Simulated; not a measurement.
# B2Ag2La2, a composed functional: a self-consistent calculation at fixed positions

Program: an electronic-structure code (development build), plane waves with its own PAW datasets. The cell is a known structure type with other elements put in, at an estimated volume. It was generated, and needn't be a real material.

## Input

Lengths are in Å, energies in eV and positions fractional. Keys for the starting density, mixing and convergence are left out.

```yaml
crystal:
  lattice:
    - [2.126254, 3.68278, 0.0]
    - [-2.126254, 3.68278, 0.0]
    - [0.0, 0.0, 7.366493]
  atoms:
    - { symbol: B, position: [0.3333, 0.3334, 0.4582] }
    - { symbol: B, position: [0.6666, 0.6667, 0.9582] }
    - { symbol: Ag, position: [0.3333, 0.3334, 0.0014] }
    - { symbol: Ag, position: [0.6666, 0.6667, 0.5014] }
    - { symbol: La, position: [0.0, 0.0, 0.25] }
    - { symbol: La, position: [0.0, 0.0, 0.75] }
kpoints:
  mp_grid: { grid: [3, 3, 2], shift: [0, 0, 0] }
magnetization:
  spin_polarized: false
scf:
  occupations: { method: gaussian, width: 0.0169 }
hamiltonian:
  pseudopotentials: { kind: paw }
  xc: { exchange: pbesol, correlation: pbesol, exx: { coeff: 0.119 } }
basis:
  ecutwfc: 420
```

## Result

The hybrid ran on the mesh above. Its free energy and density were then corrected to a 5×5×3 mesh, by adding the change that a PBEsol run showed between the two meshes.

- Free energy: -27719.7408 eV per cell, -4619.9568 eV per atom (its zero depends on the PAW datasets)
- Valence electrons: 66
- k-points at the start of the run: 8
- Spin: not polarised

Electrons near each atom are the smooth valence density's integral over a sphere (radii in Å: B 1.15, Ag 1.40, La 1.40). The spheres may overlap, only waves up to 11 Å⁻¹ are summed, and the values aren't ionic charges.

| Atom | Electrons |
|---|---|
| B 1 | 2.41 |
| B 2 | 2.41 |
| Ag 3 | 18.30 |
| Ag 4 | 18.30 |
| La 5 | 8.25 |
| La 6 | 8.25 |

Long-wave Fourier components of the smooth valence density, as its integral over the cell times exp(-iG·r), in electrons:

| h k l | d, Å | Re | Im |
|---|---|---|---|
| 0 0 2 | 3.683 | 20.9 | 1.39 |
| 1 1 0 | 3.683 | -5.36 | 0.00 |
| 0 1 0 | 3.683 | -5.37 | 0.01 |
| 1 0 0 | 3.683 | -5.37 | -0.01 |
| 1 1 1 | 3.294 | 0.96 | 20.7 |
| 1 1 -1 | 3.294 | -0.96 | 20.7 |
| 0 1 1 | 3.294 | -0.97 | -20.7 |
| 0 1 -1 | 3.294 | 0.95 | -20.7 |
| 1 0 1 | 3.294 | -0.95 | -20.7 |
| 1 0 -1 | 3.294 | 0.97 | -20.7 |
| 1 1 2 | 2.604 | -18.1 | -0.32 |
| 1 1 -2 | 2.604 | -18.1 | 0.32 |
| 0 1 2 | 2.604 | -18.1 | -0.33 |
| 0 1 -2 | 2.604 | -18.1 | 0.34 |

This state isn't known to be the ground state.
